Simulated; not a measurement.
# LaAlO3, PBE: a self-consistent calculation at fixed positions

Program: an electronic-structure code (development build), plane waves with its own PAW datasets. The cell is strained, with displaced atoms. It was generated, and needn't be a real material.

## Input

Lengths are in Å, energies in eV and positions fractional. Keys for the starting density, mixing and convergence are left out.

```yaml
crystal:
  lattice:
    - [3.702931, -0.003616, -0.085643]
    - [-0.003616, 3.694568, 0.045428]
    - [-0.085643, 0.045428, 3.840156]
  atoms:
    - { symbol: La, position: [0.022532, 0.062967, 0.965649] }
    - { symbol: Al, position: [0.485296, 0.504701, 0.456433] }
    - { symbol: O, position: [0.927381, 0.50999, 0.545735] }
    - { symbol: O, position: [0.481719, 0.974602, 0.566183] }
    - { symbol: O, position: [0.495563, 0.53016, 0.042112] }
kpoints:
  mp_grid: { grid: [5, 5, 5], shift: [0.5, 0.5, 0.5] }
magnetization:
  spin_polarized: false
scf:
  occupations: { method: fermi_dirac, width: 0.1296 }
  lower_state_search: "off"
hamiltonian:
  pseudopotentials: { kind: paw }
  xc: pbe
basis:
  ecutwfc: 420
```

## Result

- Free energy: -8496.5925 eV per cell, -1699.3185 eV per atom (its zero depends on the PAW datasets)
- Energy extrapolated to zero smearing: -8496.5925 eV per cell
- Valence electrons: 32
- k-points at the start of the run: 63
- Spin: not polarised

Electrons near each atom are the smooth valence density's integral over a sphere (radii in Å: La 1.40, Al 1.40, O 0.95). The spheres may overlap, only waves up to 11 Å⁻¹ are summed, and the values aren't ionic charges.

| Atom | Electrons |
|---|---|
| La 1 | 8.35 |
| Al 2 | 5.27 |
| O 3 | 5.89 |
| O 4 | 5.84 |
| O 5 | 5.89 |

Long-wave Fourier components of the smooth valence density, as the integral over the cell of the density times exp(-iG·r), in electrons:

| h k l | d, Å | Re | Im |
|---|---|---|---|
| 0 0 1 | 3.836 | -0.06 | 3.12 |
| 1 0 0 | 3.700 | -1.06 | 0.67 |
| 0 1 0 | 3.694 | -0.92 | -0.01 |
| 1 0 -1 | 2.726 | -0.08 | -3.33 |
| 0 1 1 | 2.693 | -0.39 | 1.00 |
| 0 1 -1 | 2.629 | -0.77 | -3.60 |
| 1 -1 0 | 2.616 | -0.42 | -0.20 |
| 1 1 0 | 2.613 | -0.78 | -5.01 |
| 1 0 1 | 2.605 | -0.85 | -0.62 |
| 1 -1 -1 | 2.212 | 10.9 | 5.64 |
| 1 1 -1 | 2.175 | 10.2 | 3.54 |
| 1 1 1 | 2.144 | 11.6 | -2.09 |
| 1 -1 1 | 2.113 | 11.1 | -0.12 |
| 0 0 2 | 1.918 | 7.84 | -4.78 |

This state isn't known to be the ground state.
